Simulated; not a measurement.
# I2O2Br2Cl, PBE: a self-consistent calculation at fixed positions

Program: an electronic-structure code (development build), plane waves with its own PAW datasets. The cell is a crystal's, with a point defect. It was generated, and needn't be a real material.

## Input

Lengths are in Å, energies in eV and positions fractional. Keys for the starting density, mixing and convergence are left out.

```yaml
crystal:
  lattice:
    - [4.19498, -0.055176, 0.020623]
    - [-0.049208, 3.755537, -0.074715]
    - [0.044052, -0.178957, 9.159847]
  atoms:
    - { symbol: I, position: [0.987247, 0.493535, 0.124989] }
    - { symbol: I, position: [0.508884, 0.003681, 0.892754] }
    - { symbol: O, position: [0.008182, 0.010657, 0.981161] }
    - { symbol: O, position: [0.501139, 0.501721, 0.008858] }
    - { symbol: Br, position: [0.000273, 0.018279, 0.334795] }
    - { symbol: Br, position: [0.493136, 0.510753, 0.66578] }
    - { symbol: Cl, position: [0.590914, 0.520699, 0.389339] }
kpoints:
  mp_grid: { grid: [4, 5, 2], shift: [0.0, 0.0, 0.0] }
magnetization:
  spin_polarized: false
scf:
  occupations: { method: fermi_dirac }
  lower_state_search: "off"
hamiltonian:
  pseudopotentials: { kind: paw }
  xc: pbe
total_charge: -2
basis:
  ecutwfc: 420
```

## Result

- Free energy: -22778.4769 eV per cell, -3254.0681 eV per atom (its zero depends on the PAW datasets)
- Energy extrapolated to zero smearing: -22778.4076 eV per cell
- Valence electrons: 69
- k-points at the start of the run: 22
- Spin: not polarised

Electrons near each atom are the smooth valence density's integral over a sphere (radii in Å: I 1.40, O 0.95, Br 1.40, Cl 1.28). The spheres may overlap, only waves up to 11 Å⁻¹ are summed, and the values aren't ionic charges.

| Atom | Electrons |
|---|---|
| I 1 | 15.27 |
| I 2 | 15.34 |
| O 3 | 5.67 |
| O 4 | 5.70 |
| Br 5 | 6.35 |
| Br 6 | 6.29 |
| Cl 7 | 6.43 |

Long-wave Fourier components of the smooth valence density, as its integral over the cell times exp(-iG·r), in electrons:

| h k l | d, Å | Re | Im |
|---|---|---|---|
| 0 0 1 | 9.154 | 23.7 | -5.17 |
| 0 0 2 | 4.577 | 9.50 | 5.54 |
| 1 0 0 | 4.194 | -4.36 | 3.93 |
| 1 0 1 | 3.826 | 4.15 | -20.3 |
| 1 0 -1 | 3.800 | 0.09 | 18.6 |
| 0 1 0 | 3.752 | -4.62 | -0.62 |
| 0 1 -1 | 3.521 | 4.40 | -13.5 |
| 0 1 1 | 3.425 | 3.63 | 11.1 |
| 1 0 2 | 3.106 | -4.65 | -16.2 |
| 1 0 -2 | 3.078 | -1.13 | 16.8 |
| 0 0 3 | 3.051 | 4.71 | -0.50 |
| 0 1 -2 | 2.959 | 1.59 | -22.8 |
| 0 1 2 | 2.848 | 1.38 | 21.8 |
| 1 -1 0 | 2.833 | -2.54 | -0.81 |

This state isn't known to be the ground state.
